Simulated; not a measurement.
# Li4Sn2Zn2, revPBE: a self-consistent calculation at fixed positions

Program: an electronic-structure code (development build), plane waves with its own PAW datasets. The cell is strained, with displaced atoms. It was generated, and needn't be a real material.

## Input

Lengths are in Å, energies in eV and positions fractional. Keys for the starting density, mixing and convergence are left out.

```yaml
crystal:
  lattice:
    - [-3.28721, 6.682767, 3.267853]
    - [3.297366, -0.008373, 3.294754]
    - [3.255182, 3.308464, 0.033811]
  atoms:
    - { symbol: Li, position: [0.117868, 0.385922, 0.242102] }
    - { symbol: Li, position: [0.623775, 0.880301, 0.245737] }
    - { symbol: Li, position: [0.383144, 0.123726, 0.738616] }
    - { symbol: Li, position: [0.879042, 0.625716, 0.755806] }
    - { symbol: Sn, position: [0.988138, 0.008406, 0.004065] }
    - { symbol: Sn, position: [0.492623, 0.519654, 0.992563] }
    - { symbol: Zn, position: [0.259648, 0.726147, 0.499949] }
    - { symbol: Zn, position: [0.740674, 0.24934, 0.516665] }
kpoints:
  mp_grid: { grid: [3, 5, 5], shift: [0.5, 0.0, 0.0] }
magnetization:
  spin_polarized: false
scf:
  occupations: { method: cold, width: 0.2217 }
  lower_state_search: "off"
hamiltonian:
  pseudopotentials: { kind: paw }
  xc: revpbe
basis:
  ecutwfc: 420
```

## Result

- Free energy: -19529.3340 eV per cell, -2441.1667 eV per atom (its zero depends on the PAW datasets)
- Energy extrapolated to zero smearing: -19529.3248 eV per cell
- Valence electrons: 64
- k-points at the start of the run: 38
- Spin: not polarised

Electrons near each atom are the smooth valence density's integral over a sphere (radii in Å: Li 1.40, Sn 1.40, Zn 1.40). The spheres may overlap, only waves up to 11 Å⁻¹ are summed, and the values aren't ionic charges.

| Atom | Electrons |
|---|---|
| Li 1 | 2.74 |
| Li 2 | 2.80 |
| Li 3 | 2.77 |
| Li 4 | 2.74 |
| Sn 5 | 12.21 |
| Sn 6 | 12.23 |
| Zn 7 | 11.00 |
| Zn 8 | 11.01 |

Long-wave Fourier components of the smooth valence density, as its integral over the cell times exp(-iG·r), in electrons:

| h k l | d, Å | Re | Im |
|---|---|---|---|
| 1 0 0 | 7.605 | -1.33 | 0.48 |
| 1 0 1 | 3.975 | 0.40 | -0.41 |
| 0 1 0 | 3.964 | -1.36 | 0.67 |
| 0 1 1 | 3.959 | 2.23 | 0.25 |
| 1 -1 0 | 3.824 | 0.14 | 4.35 |
| 1 1 1 | 3.811 | 0.53 | -0.78 |
| 2 0 0 | 3.803 | 1.13 | 2.38 |
| 0 0 1 | 3.759 | 0.69 | 1.18 |
| 2 0 1 | 3.327 | 27.4 | 1.24 |
| 1 -1 -1 | 3.273 | 26.9 | 2.04 |
| 1 1 0 | 3.271 | 27.3 | 1.10 |
| 2 -1 0 | 3.047 | 3.19 | -0.17 |
| 2 1 1 | 3.036 | -0.31 | 0.44 |
| 1 0 -1 | 2.977 | 2.00 | 1.09 |

This state isn't known to be the ground state.
